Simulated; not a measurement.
# Ti2O4, a composed functional: a self-consistent calculation at fixed positions

Program: an electronic-structure code (development build), plane waves with its own PAW datasets. The cell is strained, with displaced atoms. It was generated, and needn't be a real material.

## Input

Lengths are in Å, energies in eV and positions fractional. Keys for the starting density, mixing and convergence are left out.

```yaml
crystal:
  lattice:
    - [-1.92719307, 1.86491979, 4.77288582]
    - [1.91657778, -1.88267059, 4.77572201]
    - [1.93969904, 1.89517656, -4.77994133]
  atoms:
    - { symbol: Ti, position: [0.99248613, 0.99722681, 0.98732919] }
    - { symbol: Ti, position: [0.7446119, 0.24643367, 0.49249989] }
    - { symbol: O, position: [0.17155835, 0.17345982, 0.99230039] }
    - { symbol: O, position: [0.92134228, 0.42246967, 0.48785117] }
    - { symbol: O, position: [0.56881943, 0.06789574, 0.49257954] }
    - { symbol: O, position: [0.84464156, 0.81970299, 0.0151433] }
kpoints:
  mp_grid: { grid: [5, 5, 7], shift: [0.0, 0.5, 0.0] }
magnetization:
  spin_polarized: false
scf:
  occupations: { method: fermi_dirac }
  lower_state_search: "off"
hamiltonian:
  pseudopotentials: { kind: paw }
  xc: { exchange: pbe, correlation: lyp }
basis:
  ecutwfc: 420
```

## Result

- Free energy: -7277.8390 eV per cell, -1212.9732 eV per atom (its zero depends on the PAW datasets)
- Energy extrapolated to zero smearing: -7277.8389 eV per cell
- Valence electrons: 48
- k-points at the start of the run: 88
- Spin: not polarised

Electrons near each atom are the smooth valence density's integral over a sphere (radii in Å: Ti 1.40, O 0.95). The spheres may overlap, only waves up to 11 Å⁻¹ are summed, and the values aren't ionic charges.

| Atom | Electrons |
|---|---|
| Ti 1 | 13.03 |
| Ti 2 | 12.86 |
| O 3 | 5.94 |
| O 4 | 5.88 |
| O 5 | 5.92 |
| O 6 | 5.88 |

Long-wave Fourier components of the smooth valence density, as its integral over the cell times exp(-iG·r), in electrons:

| h k l | d, Å | Re | Im |
|---|---|---|---|
| 1 1 -1 | 4.774 | 0.24 | -0.17 |
| 1 0 -1 | 3.578 | 12.4 | -12.8 |
| 0 1 0 | 3.573 | 12.8 | -12.2 |
| 0 1 -1 | 3.503 | 12.0 | 11.8 |
| 1 0 0 | 3.494 | 12.6 | 12.5 |
| 0 0 1 | 2.701 | -0.02 | -0.51 |
| 1 -1 0 | 2.683 | -0.05 | -0.50 |
| 2 1 -2 | 2.457 | -1.89 | -1.63 |
| 1 2 -1 | 2.452 | -1.61 | -1.72 |
| 1 2 -2 | 2.434 | -1.40 | 0.83 |
| 2 1 -1 | 2.425 | -1.70 | 2.24 |
| 2 2 -2 | 2.387 | 7.64 | -0.04 |
| 1 1 -2 | 2.355 | 2.06 | -0.57 |
| 1 1 0 | 2.347 | 3.10 | 0.55 |

This state isn't known to be the ground state.
